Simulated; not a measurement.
# Ba4Si4N8, r2SCAN: a self-consistent calculation at fixed positions

Program: an electronic-structure code (development build), plane waves with its own PAW datasets. The cell is strained, with displaced atoms. It was generated, and needn't be a real material.

## Input

Lengths are in Å, energies in eV and positions fractional. Keys for the starting density, mixing and convergence are left out.

```yaml
crystal:
  lattice:
    - [5.586229, 0.002921, -0.00808]
    - [2.790154, -5.670405, 0.012438]
    - [0.010936, 0.022004, -7.556588]
  atoms:
    - { symbol: Ba, position: [0.337083, 0.328907, 0.934198] }
    - { symbol: Ba, position: [0.148717, 0.679155, 0.438734] }
    - { symbol: Ba, position: [0.654487, 0.677318, 0.076033] }
    - { symbol: Ba, position: [0.838769, 0.318134, 0.563497] }
    - { symbol: Si, position: [0.048515, 0.899751, 0.864237] }
    - { symbol: Si, position: [0.450886, 0.105798, 0.361246] }
    - { symbol: Si, position: [0.947094, 0.106954, 0.133688] }
    - { symbol: Si, position: [0.549536, 0.899785, 0.640132] }
    - { symbol: "N", position: [0.393204, 0.207042, 0.587171] }
    - { symbol: "N", position: [0.093402, 0.795742, 0.077507] }
    - { symbol: "N", position: [0.598406, 0.799326, 0.419459] }
    - { symbol: "N", position: [0.889731, 0.208031, 0.919336] }
    - { symbol: "N", position: [0.337165, 0.817137, 0.757978] }
    - { symbol: "N", position: [0.151229, 0.195264, 0.256811] }
    - { symbol: "N", position: [0.644579, 0.193258, 0.250727] }
    - { symbol: "N", position: [0.859747, 0.800038, 0.74808] }
kpoints:
  mp_grid: { grid: [4, 3, 3], shift: [0.0, 0.0, 0.0] }
magnetization:
  spin_polarized: false
scf:
  occupations: { method: fermi_dirac }
  lower_state_search: "off"
hamiltonian:
  pseudopotentials: { kind: paw }
  xc: r2scan
basis:
  ecutwfc: 500
```

## Result

- Free energy: -29514.1408 eV per cell, -1844.6338 eV per atom (its zero depends on the PAW datasets)
- Energy extrapolated to zero smearing: -29514.1408 eV per cell
- Valence electrons: 96
- k-points at the start of the run: 19
- Spin: not polarised

Electrons near each atom are the smooth valence density's integral over a sphere (radii in Å: Ba 1.40, Si 1.40, N 1.02). The spheres may overlap, only waves up to 11 Å⁻¹ are summed, and the values aren't ionic charges.

| Atom | Electrons |
|---|---|
| Ba 1 | 7.42 |
| Ba 2 | 7.42 |
| Ba 3 | 7.42 |
| Ba 4 | 7.42 |
| Si 5 | 6.16 |
| Si 6 | 5.95 |
| Si 7 | 5.66 |
| Si 8 | 5.60 |
| N 9 | 5.12 |
| N 10 | 5.16 |
| N 11 | 5.15 |
| N 12 | 5.17 |
| N 13 | 5.20 |
| N 14 | 5.16 |
| N 15 | 5.21 |
| N 16 | 5.16 |

Long-wave Fourier components of the smooth valence density, as the integral over the cell of the density times exp(-iG·r), in electrons:

| h k l | d, Å | Re | Im |
|---|---|---|---|
| 0 0 1 | 7.556 | -0.12 | -0.04 |
| 0 1 0 | 5.672 | 7.79 | -0.23 |
| 1 0 0 | 5.013 | 0.64 | -0.15 |
| 1 1 0 | 5.009 | 0.00 | 0.82 |
| 0 1 -1 | 4.549 | 3.17 | 0.04 |
| 0 1 1 | 4.524 | -3.71 | 0.52 |
| 1 0 1 | 4.188 | 6.50 | 0.61 |
| 1 1 1 | 4.175 | 6.48 | 0.71 |
| 1 1 -1 | 4.175 | 7.45 | -0.64 |
| 1 0 -1 | 4.168 | 4.68 | -0.86 |
| 0 0 2 | 3.778 | 4.08 | 0.16 |
| 0 1 -2 | 3.153 | -8.22 | -0.18 |
| 0 1 2 | 3.136 | -7.71 | 0.45 |
| 1 -1 0 | 3.133 | -0.24 | -0.94 |

This state isn't known to be the ground state.
